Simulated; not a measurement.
# F6MnCs2, PBE: a self-consistent calculation at fixed positions

Program: an electronic-structure code (development build), plane waves with its own PAW datasets. The cell is a known structure type with other elements put in, at an estimated volume. It was generated, and needn't be a real material.

## Input

Lengths are in Å, energies in eV and positions fractional. Keys for the starting density, mixing and convergence are left out.

```yaml
crystal:
  lattice:
    - [0.0, 4.465407, 4.465407]
    - [4.465407, 0.0, 4.465407]
    - [4.465407, 4.465407, 0.0]
  atoms:
    - { symbol: F, position: [0.808, 0.192, 0.192] }
    - { symbol: F, position: [0.192, 0.808, 0.192] }
    - { symbol: F, position: [0.192, 0.808, 0.808] }
    - { symbol: F, position: [0.808, 0.192, 0.808] }
    - { symbol: F, position: [0.192, 0.192, 0.808] }
    - { symbol: F, position: [0.808, 0.808, 0.192] }
    - { symbol: Mn, position: [0.0, 0.0, 0.0], spin: 4.5 }
    - { symbol: Cs, position: [0.25, 0.25, 0.25] }
    - { symbol: Cs, position: [0.75, 0.75, 0.75] }
kpoints:
  mp_grid: { grid: [4, 4, 4], shift: [0.0, 0.0, 0.0] }
magnetization:
  spin_polarized: true
scf:
  occupations: { method: fermi_dirac, width: 0.0318 }
hamiltonian:
  pseudopotentials: { kind: paw }
  xc: pbe
basis:
  ecutwfc: 420
```

## Result

- Free energy: -20097.3974 eV per cell, -2233.0442 eV per atom (its zero depends on the PAW datasets)
- Energy extrapolated to zero smearing: -20097.3974 eV per cell
- Valence electrons: 75
- k-points at the start of the run: 8
- Spin: collinear
- Total spin moment of the cell: about 3.0 μB

Electrons near each atom are the smooth valence density's integral over a sphere (radii in Å: F 0.96, Mn 1.40, Cs 1.40). The spheres may overlap, only waves up to 11 Å⁻¹ are summed, and the values aren't ionic charges. The spin moments are the program's own, from other spheres that don't overlap.

| Atom | Electrons | Spin moment, μB |
|---|---|---|
| F 1 | 6.78 | 0.05 |
| F 2 | 6.78 | 0.05 |
| F 3 | 6.78 | 0.05 |
| F 4 | 6.78 | 0.05 |
| F 5 | 6.78 | 0.05 |
| F 6 | 6.78 | 0.05 |
| Mn 7 | 18.52 | 2.22 |
| Cs 8 | 6.69 | 0.00 |
| Cs 9 | 6.69 | 0.00 |

Long-wave Fourier components of the smooth valence density, as its integral over the cell times exp(-iG·r), in electrons:

| h k l | d, Å | Re | Im |
|---|---|---|---|
| 0 0 1 | 5.156 | 26.6 | 0.00 |
| 0 1 0 | 5.156 | 26.6 | 0.00 |
| 1 0 0 | 5.156 | 26.6 | 0.00 |
| 1 1 1 | 5.156 | 26.6 | 0.00 |
| 0 1 1 | 4.465 | 17.5 | 0.00 |
| 1 0 1 | 4.465 | 17.5 | 0.00 |
| 1 1 0 | 4.465 | 17.5 | 0.00 |
| 0 1 -1 | 3.158 | 11.5 | 0.00 |
| 1 0 -1 | 3.158 | 11.5 | 0.00 |
| 1 1 2 | 3.158 | 11.5 | 0.00 |
| 1 2 1 | 3.158 | 11.5 | 0.00 |
| 1 -1 0 | 3.158 | 11.5 | 0.00 |
| 2 1 1 | 3.158 | 11.5 | 0.00 |
| 0 1 2 | 2.693 | 7.63 | 0.00 |

This state isn't known to be the ground state.
